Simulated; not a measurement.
# W2Fe2O8, r2SCAN: a self-consistent calculation at fixed positions

Program: an electronic-structure code (development build), plane waves with its own PAW datasets. The cell is a slab in vacuum. It was generated, and needn't be a real material.

## Input

Lengths are in Å, energies in eV and positions fractional. Keys for the starting density, mixing and convergence are left out.

```yaml
crystal:
  lattice:
    - [5.856692, 0.0, 0.0]
    - [-0.086594, 4.950836, 0.0]
    - [0.0, 0.0, 12.482176]
  atoms:
    - { symbol: W, position: [0.180434, 0.248001, 0.041498] }
    - { symbol: W, position: [0.812231, 0.758558, 0.042245] }
    - { symbol: Fe, position: [0.317367, 0.737756, 0.237755] }
    - { symbol: Fe, position: [0.668731, 0.245496, 0.230797] }
    - { symbol: O, position: [0.11117, 0.59295, 0.124779] }
    - { symbol: O, position: [0.120702, 0.899648, 0.340834] }
    - { symbol: O, position: [0.895774, 0.405729, 0.332906] }
    - { symbol: O, position: [0.888597, 0.086175, 0.119378] }
    - { symbol: O, position: [0.396743, 0.097263, 0.139239] }
    - { symbol: O, position: [0.393937, 0.411732, 0.325747] }
    - { symbol: O, position: [0.584234, 0.897989, 0.321825] }
    - { symbol: O, position: [0.598044, 0.593262, 0.136279] }
kpoints:
  mp_grid: { grid: [3, 4, 1], shift: [0.0, 0.5, 0.0] }
magnetization:
  spin_polarized: false
scf:
  occupations: { method: fermi_dirac }
  lower_state_search: "off"
hamiltonian:
  pseudopotentials: { kind: paw }
  xc: r2scan
basis:
  ecutwfc: 500
```

## Result

- Free energy: -34290.3850 eV per cell, -2857.5321 eV per atom (its zero depends on the PAW datasets)
- Energy extrapolated to zero smearing: -34290.0356 eV per cell
- Valence electrons: 108
- k-points at the start of the run: 6
- Spin: not polarised

Electrons near each atom are the smooth valence density's integral over a sphere (radii in Å: W 1.40, Fe 1.40, O 0.95). The spheres may overlap, only waves up to 11 Å⁻¹ are summed, and the values aren't ionic charges.

| Atom | Electrons |
|---|---|
| W 1 | 12.26 |
| W 2 | 12.38 |
| Fe 3 | 15.80 |
| Fe 4 | 15.53 |
| O 5 | 5.63 |
| O 6 | 5.25 |
| O 7 | 5.23 |
| O 8 | 5.69 |
| O 9 | 5.65 |
| O 10 | 5.33 |
| O 11 | 5.34 |
| O 12 | 5.66 |

Long-wave Fourier components of the smooth valence density, as the integral over the cell of the density times exp(-iG·r), in electrons:

| h k l | d, Å | Re | Im |
|---|---|---|---|
| 0 0 1 | 12.482 | 33.1 | -75.8 |
| 0 0 2 | 6.241 | -21.5 | -20.6 |
| 1 0 0 | 5.856 | -4.73 | -1.54 |
| 1 0 1 | 5.301 | 5.86 | 13.5 |
| 1 0 -1 | 5.301 | 8.89 | -10.7 |
| 0 1 0 | 4.951 | -0.28 | 0.60 |
| 0 1 1 | 4.602 | 1.37 | 0.06 |
| 0 1 -1 | 4.602 | 0.26 | -1.78 |
| 1 0 2 | 4.270 | 23.5 | 0.19 |
| 1 0 -2 | 4.270 | 19.5 | 2.35 |
| 0 0 3 | 4.161 | 10.2 | -0.67 |
| 0 1 2 | 3.879 | 0.28 | -0.84 |
| 0 1 -2 | 3.879 | 3.11 | 0.04 |
| 1 -1 0 | 3.814 | -6.53 | 1.29 |

This state isn't known to be the ground state. Spin polarisation was switched off, and a magnetic state may lie much lower.
